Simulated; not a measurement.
# NaScTe2, a composed functional: a self-consistent calculation at fixed positions

Program: an electronic-structure code (development build), plane waves with its own PAW datasets. The cell is strained, with displaced atoms. It was generated, and needn't be a real material.

## Input

Lengths are in Å, energies in eV and positions fractional. Keys for the starting density, mixing and convergence are left out.

```yaml
crystal:
  lattice:
    - [4.052297, -0.035327, 0.06564]
    - [-2.056743, 3.639057, -0.028048]
    - [-1.919557, 1.234599, 7.396157]
  atoms:
    - { symbol: Na, position: [0.022144, 0.981147, 0.985347] }
    - { symbol: Sc, position: [0.49298, 0.524863, 0.491731] }
    - { symbol: Te, position: [0.247878, 0.792543, 0.710821] }
    - { symbol: Te, position: [0.811655, 0.28522, 0.240765] }
kpoints:
  mp_grid: { grid: [5, 5, 3], shift: [0.0, 0.5, 0.5] }
magnetization:
  spin_polarized: false
scf:
  occupations: { method: fermi_dirac }
  lower_state_search: "off"
hamiltonian:
  pseudopotentials: { kind: paw }
  xc: { exchange: r2scan, correlation: pbe }
basis:
  ecutwfc: 500
```

## Result

- Free energy: -17623.6605 eV per cell, -4405.9151 eV per atom (its zero depends on the PAW datasets)
- Energy extrapolated to zero smearing: -17623.6601 eV per cell
- Valence electrons: 52
- k-points at the start of the run: 38
- Spin: not polarised

Electrons near each atom are the smooth valence density's integral over a sphere (radii in Å: Na 1.40, Sc 1.40, Te 1.40). The spheres may overlap, only waves up to 11 Å⁻¹ are summed, and the values aren't ionic charges.

| Atom | Electrons |
|---|---|
| Na 1 | 8.29 |
| Sc 2 | 9.35 |
| Te 3 | 14.30 |
| Te 4 | 14.25 |

Long-wave Fourier components of the smooth valence density, as its integral over the cell times exp(-iG·r), in electrons:

| h k l | d, Å | Re | Im |
|---|---|---|---|
| 0 0 1 | 7.425 | -4.08 | -0.19 |
| 0 0 2 | 3.712 | -6.63 | -4.50 |
| 0 1 0 | 3.572 | 0.49 | 1.84 |
| 1 -1 -1 | 3.502 | -3.08 | -3.19 |
| 1 0 0 | 3.482 | 4.16 | -2.09 |
| 0 1 1 | 3.447 | -7.29 | 2.70 |
| 1 -1 0 | 3.418 | -6.97 | -1.59 |
| 1 0 -1 | 3.320 | -5.79 | 5.19 |
| 0 1 -1 | 3.031 | 30.2 | -8.41 |
| 1 0 1 | 3.009 | 30.9 | -0.34 |
| 1 -1 -2 | 2.965 | 30.2 | -6.78 |
| 1 -1 1 | 2.818 | 6.14 | -1.42 |
| 0 1 2 | 2.814 | 3.25 | 2.41 |
| 1 0 -2 | 2.718 | 0.16 | -1.62 |

This state isn't known to be the ground state.
